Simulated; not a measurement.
# Ba4Ge2S8, r2SCAN: a self-consistent calculation at fixed positions

Program: an electronic-structure code (development build), plane waves with its own PAW datasets. The cell is a known structure type with other elements put in, at an estimated volume. It was generated, and needn't be a real material.

## Input

Lengths are in Å, energies in eV and positions fractional. Keys for the starting density, mixing and convergence are left out.

```yaml
crystal:
  lattice:
    - [6.7791, 0.0, 0.0]
    - [0.0, 6.874064, 0.0]
    - [-2.913982, 0.0, 8.398475]
  atoms:
    - { symbol: Ba, position: [0.2854, 0.25, 0.07688] }
    - { symbol: Ba, position: [0.7146, 0.75, 0.92312] }
    - { symbol: Ba, position: [0.21266, 0.25, 0.5458] }
    - { symbol: Ba, position: [0.78734, 0.75, 0.4542] }
    - { symbol: Ge, position: [0.79291, 0.25, 0.71097] }
    - { symbol: Ge, position: [0.20709, 0.75, 0.28903] }
    - { symbol: S, position: [0.63161, 0.25, 0.44204] }
    - { symbol: S, position: [0.36839, 0.75, 0.55796] }
    - { symbol: S, position: [0.98951, 0.49117, 0.22706] }
    - { symbol: S, position: [0.01049, 0.99117, 0.77294] }
    - { symbol: S, position: [0.01049, 0.50883, 0.77294] }
    - { symbol: S, position: [0.98951, 0.00883, 0.22706] }
    - { symbol: S, position: [0.5857, 0.25, 0.86643] }
    - { symbol: S, position: [0.4143, 0.75, 0.13357] }
kpoints:
  mp_grid: { grid: [3, 3, 2], shift: [0.0, 0.5, 0.0] }
magnetization:
  spin_polarized: false
scf:
  occupations: { method: methfessel_paxton, width: 0.0113 }
  lower_state_search: "off"
hamiltonian:
  pseudopotentials: { kind: paw }
  xc: r2scan
basis:
  ecutwfc: 500
```

## Result

- Free energy: -39734.0262 eV per cell, -2838.1447 eV per atom (its zero depends on the PAW datasets)
- Energy extrapolated to zero smearing: -39734.0262 eV per cell
- Valence electrons: 116
- k-points at the start of the run: 8
- Spin: not polarised

Electrons near each atom are the smooth valence density's integral over a sphere (radii in Å: Ba 1.40, Ge 1.40, S 1.32). The spheres may overlap, only waves up to 11 Å⁻¹ are summed, and the values aren't ionic charges.

| Atom | Electrons |
|---|---|
| Ba 1 | 7.31 |
| Ba 2 | 7.31 |
| Ba 3 | 7.34 |
| Ba 4 | 7.34 |
| Ge 5 | 13.24 |
| Ge 6 | 13.24 |
| S 7 | 5.32 |
| S 8 | 5.32 |
| S 9 | 5.37 |
| S 10 | 5.37 |
| S 11 | 5.37 |
| S 12 | 5.37 |
| S 13 | 5.34 |
| S 14 | 5.34 |

Long-wave Fourier components of the smooth valence density, as its integral over the cell times exp(-iG·r), in electrons:

| h k l | d, Å | Re | Im |
|---|---|---|---|
| 0 0 1 | 8.399 | -7.43 | 0.00 |
| 1 0 0 | 6.404 | 11.7 | 0.00 |
| 1 0 -1 | 6.158 | 21.5 | 0.00 |
| 0 1 1 | 5.319 | 23.6 | 0.00 |
| 0 1 -1 | 5.319 | -23.6 | 0.00 |
| 1 1 0 | 4.686 | 9.78 | 0.00 |
| 1 -1 0 | 4.686 | -9.78 | 0.00 |
| 1 1 -1 | 4.587 | -10.9 | 0.00 |
| 1 -1 -1 | 4.587 | 10.9 | 0.00 |
| 1 0 1 | 4.439 | -26.4 | 0.00 |
| 0 0 2 | 4.199 | -14.7 | 0.00 |
| 1 0 -2 | 4.199 | -11.1 | 0.00 |
| 1 1 1 | 3.729 | -3.43 | 0.00 |
| 1 -1 1 | 3.729 | 3.43 | 0.00 |

This state isn't known to be the ground state.
